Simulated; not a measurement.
# Mn2O12Mo2Ba4, PBE +U: a self-consistent calculation at fixed positions

Program: an electronic-structure code (development build), plane waves with its own PAW datasets. The cell matches entry 1533568 of the Crystallography Open Database, at 0.992 times its volume per atom.

## Input

Lengths are in Å, energies in eV and positions fractional. Keys for the starting density, mixing and convergence are left out.

```yaml
crystal:
  lattice:
    - [0.0, 4.07265677, 4.07265677]
    - [4.07265677, 0.0, 4.07265677]
    - [8.14531355, 8.14531355, 0.0]
  atoms:
    - { symbol: Mn, position: [0.0, 0.0, 0.0], spin: 4.5 }
    - { symbol: Mn, position: [0.0, 0.0, 0.5], spin: -4.5 }
    - { symbol: O, position: [0.7357, 0.2643, 0.13215] }
    - { symbol: O, position: [0.7357, 0.2643, 0.63215] }
    - { symbol: O, position: [0.2643, 0.7357, 0.13215] }
    - { symbol: O, position: [0.2643, 0.7357, 0.63215] }
    - { symbol: O, position: [0.2643, 0.7357, 0.36785] }
    - { symbol: O, position: [0.2643, 0.7357, 0.86785] }
    - { symbol: O, position: [0.7357, 0.2643, 0.36785] }
    - { symbol: O, position: [0.7357, 0.2643, 0.86785] }
    - { symbol: O, position: [0.2643, 0.2643, 0.36785] }
    - { symbol: O, position: [0.2643, 0.2643, 0.86785] }
    - { symbol: O, position: [0.7357, 0.7357, 0.13215] }
    - { symbol: O, position: [0.7357, 0.7357, 0.63215] }
    - { symbol: Mo, position: [0.5, 0.5, 0.25], spin: 2.0 }
    - { symbol: Mo, position: [0.5, 0.5, 0.75], spin: -2.0 }
    - { symbol: Ba, position: [0.25, 0.25, 0.125] }
    - { symbol: Ba, position: [0.25, 0.25, 0.625] }
    - { symbol: Ba, position: [0.75, 0.75, 0.375] }
    - { symbol: Ba, position: [0.75, 0.75, 0.875] }
kpoints:
  mp_grid: { grid: [4, 4, 2], shift: [0.0, 0.0, 0.0] }
magnetization:
  spin_polarized: true
scf:
  occupations: { method: gaussian, width: 0.1424 }
hamiltonian:
  pseudopotentials: { kind: paw }
  xc: pbe
  hubbard:
    projectors: all-electron-ortho-atomic
    sites:
      - { species: Mn, l: d, u_eff: 4.78 }
      - { species: Mo, l: d, u_eff: 4.0 }
basis:
  ecutwfc: 420
```

## Result

- Free energy: -48322.9121 eV per cell, -2416.1456 eV per atom (its zero depends on the PAW datasets)
- Energy extrapolated to zero smearing: -48322.9121 eV per cell
- Valence electrons: 170
- k-points at the start of the run: 8
- Spin: collinear
- Total spin moment of the cell: about 0.0 μB

Electrons near each atom are the smooth valence density's integral over a sphere (radii in Å: Mn 1.40, O 0.95, Mo 1.40, Ba 1.40). The spheres may overlap, only waves up to 11 Å⁻¹ are summed, and the values aren't ionic charges. The spin moments are the program's own, from other spheres that don't overlap.

| Atom | Electrons | Spin moment, μB |
|---|---|---|
| Mn 1 | 14.25 | 4.19 |
| Mn 2 | 14.25 | -4.19 |
| O 3 | 5.73 | 0.01 |
| O 4 | 5.73 | -0.01 |
| O 5 | 5.73 | 0.01 |
| O 6 | 5.73 | -0.01 |
| O 7 | 5.73 | -0.01 |
| O 8 | 5.73 | 0.01 |
| O 9 | 5.73 | -0.01 |
| O 10 | 5.73 | 0.01 |
| O 11 | 5.73 | -0.01 |
| O 12 | 5.73 | 0.01 |
| O 13 | 5.73 | 0.01 |
| O 14 | 5.73 | -0.01 |
| Mo 15 | 13.75 | 0.00 |
| Mo 16 | 13.75 | 0.00 |
| Ba 17 | 7.40 | 0.00 |
| Ba 18 | 7.40 | 0.00 |
| Ba 19 | 7.40 | 0.00 |
| Ba 20 | 7.40 | 0.00 |

Long-wave Fourier components of the smooth valence density, as its integral over the cell times exp(-iG·r), in electrons:

| h k l | d, Å | Re | Im |
|---|---|---|---|
| 0 0 2 | 4.703 | -1.62 | 0.00 |
| 0 1 0 | 4.703 | -1.62 | 0.00 |
| 1 0 0 | 4.703 | -1.62 | 0.00 |
| 1 1 2 | 4.703 | -1.62 | 0.00 |
| 0 1 2 | 4.073 | 42.7 | 0.00 |
| 1 0 2 | 4.073 | 42.7 | 0.00 |
| 1 1 0 | 4.073 | 42.7 | 0.00 |
| 0 1 -2 | 2.880 | 30.1 | 0.00 |
| 1 0 -2 | 2.880 | 30.1 | 0.00 |
| 1 1 4 | 2.880 | 30.1 | 0.00 |
| 1 2 2 | 2.880 | 30.1 | 0.00 |
| 1 -1 0 | 2.880 | 30.1 | 0.00 |
| 2 1 2 | 2.880 | 30.1 | 0.00 |
| 0 1 4 | 2.456 | 7.69 | 0.00 |

This state isn't known to be the ground state.
